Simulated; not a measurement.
# Mn2V4O8, PBE +U: a self-consistent calculation at fixed positions

Program: an electronic-structure code (development build), plane waves with its own PAW datasets. The cell is a known structure type with other elements put in, at an estimated volume. It was generated, and needn't be a real material.

## Input

Lengths are in Å, energies in eV and positions fractional. Keys for the starting density, mixing and convergence are left out.

```yaml
crystal:
  lattice:
    - [0.0, 4.25200914, 4.25200914]
    - [4.25200914, 0.0, 4.25200914]
    - [4.25200914, 4.25200914, 0.0]
  atoms:
    - { symbol: Mn, position: [0.0, 0.0, 0.0], spin: 4.5 }
    - { symbol: Mn, position: [0.25, 0.25, 0.25], spin: -4.5 }
    - { symbol: V, position: [0.625, 0.625, 0.625], spin: 2.0 }
    - { symbol: V, position: [0.125, 0.625, 0.625], spin: -2.0 }
    - { symbol: V, position: [0.625, 0.625, 0.125], spin: 2.0 }
    - { symbol: V, position: [0.625, 0.125, 0.625], spin: -2.0 }
    - { symbol: O, position: [0.386, 0.386, 0.386], spin: 0.0 }
    - { symbol: O, position: [0.408, 0.864, 0.864], spin: 0.0 }
    - { symbol: O, position: [0.386, 0.386, 0.842], spin: 0.0 }
    - { symbol: O, position: [0.864, 0.408, 0.864], spin: 0.0 }
    - { symbol: O, position: [0.842, 0.386, 0.386], spin: 0.0 }
    - { symbol: O, position: [0.864, 0.864, 0.864], spin: 0.0 }
    - { symbol: O, position: [0.386, 0.842, 0.386], spin: 0.0 }
    - { symbol: O, position: [0.864, 0.864, 0.408], spin: 0.0 }
kpoints:
  mp_grid: { grid: [4, 4, 4], shift: [0.0, 0.0, 0.0] }
magnetization:
  spin_polarized: true
scf:
  occupations: { method: tetrahedron }
hamiltonian:
  pseudopotentials: { kind: paw }
  xc: pbe
  hubbard:
    projectors: all-electron-ortho-atomic
    sites: [{ species: V, l: d, u_eff: 6.2 }]
basis:
  ecutwfc: 420
```

## Result

- Free energy: -23980.8896 eV per cell, -1712.9207 eV per atom (its zero depends on the PAW datasets)
- Valence electrons: 130
- k-points at the start of the run: 36 (the crystal's symmetry wasn't imposed)
- Spin: collinear
- Total spin moment of the cell: about 0.0 μB

Electrons near each atom are the smooth valence density's integral over a sphere (radii in Å: Mn 1.40, V 1.40, O 0.95). The spheres may overlap, only waves up to 11 Å⁻¹ are summed, and the values aren't ionic charges. The spin moments are the program's own, from other spheres that don't overlap.

| Atom | Electrons | Spin moment, μB |
|---|---|---|
| Mn 1 | 14.55 | 3.81 |
| Mn 2 | 14.55 | -3.81 |
| V 3 | 12.64 | 1.59 |
| V 4 | 12.63 | -1.58 |
| V 5 | 12.63 | 1.58 |
| V 6 | 12.64 | -1.59 |
| O 7 | 5.80 | -0.04 |
| O 8 | 5.80 | 0.03 |
| O 9 | 5.80 | -0.03 |
| O 10 | 5.80 | 0.04 |
| O 11 | 5.80 | -0.05 |
| O 12 | 5.80 | 0.04 |
| O 13 | 5.80 | -0.04 |
| O 14 | 5.80 | 0.05 |

Long-wave Fourier components of the smooth valence density, as its integral over the cell times exp(-iG·r), in electrons:

| h k l | d, Å | Re | Im |
|---|---|---|---|
| 0 0 1 | 4.910 | -5.41 | 5.41 |
| 0 1 0 | 4.910 | -5.44 | 5.44 |
| 1 0 0 | 4.910 | -5.41 | 5.41 |
| 1 1 1 | 4.910 | -5.44 | -5.44 |
| 1 0 1 | 4.252 | 0.00 | 0.04 |
| 0 1 -1 | 3.007 | 21.4 | 0.00 |
| 1 0 -1 | 3.007 | 21.5 | -0.01 |
| 1 1 2 | 3.007 | 21.5 | 0.00 |
| 1 2 1 | 3.007 | 21.4 | 0.00 |
| 1 -1 0 | 3.007 | 21.5 | 0.00 |
| 2 1 1 | 3.007 | 21.4 | 0.00 |
| 1 1 -1 | 2.564 | 18.8 | -18.8 |
| 1 2 0 | 2.564 | 18.9 | 18.9 |
| 1 2 2 | 2.564 | 18.9 | -18.9 |

This state isn't known to be the ground state.
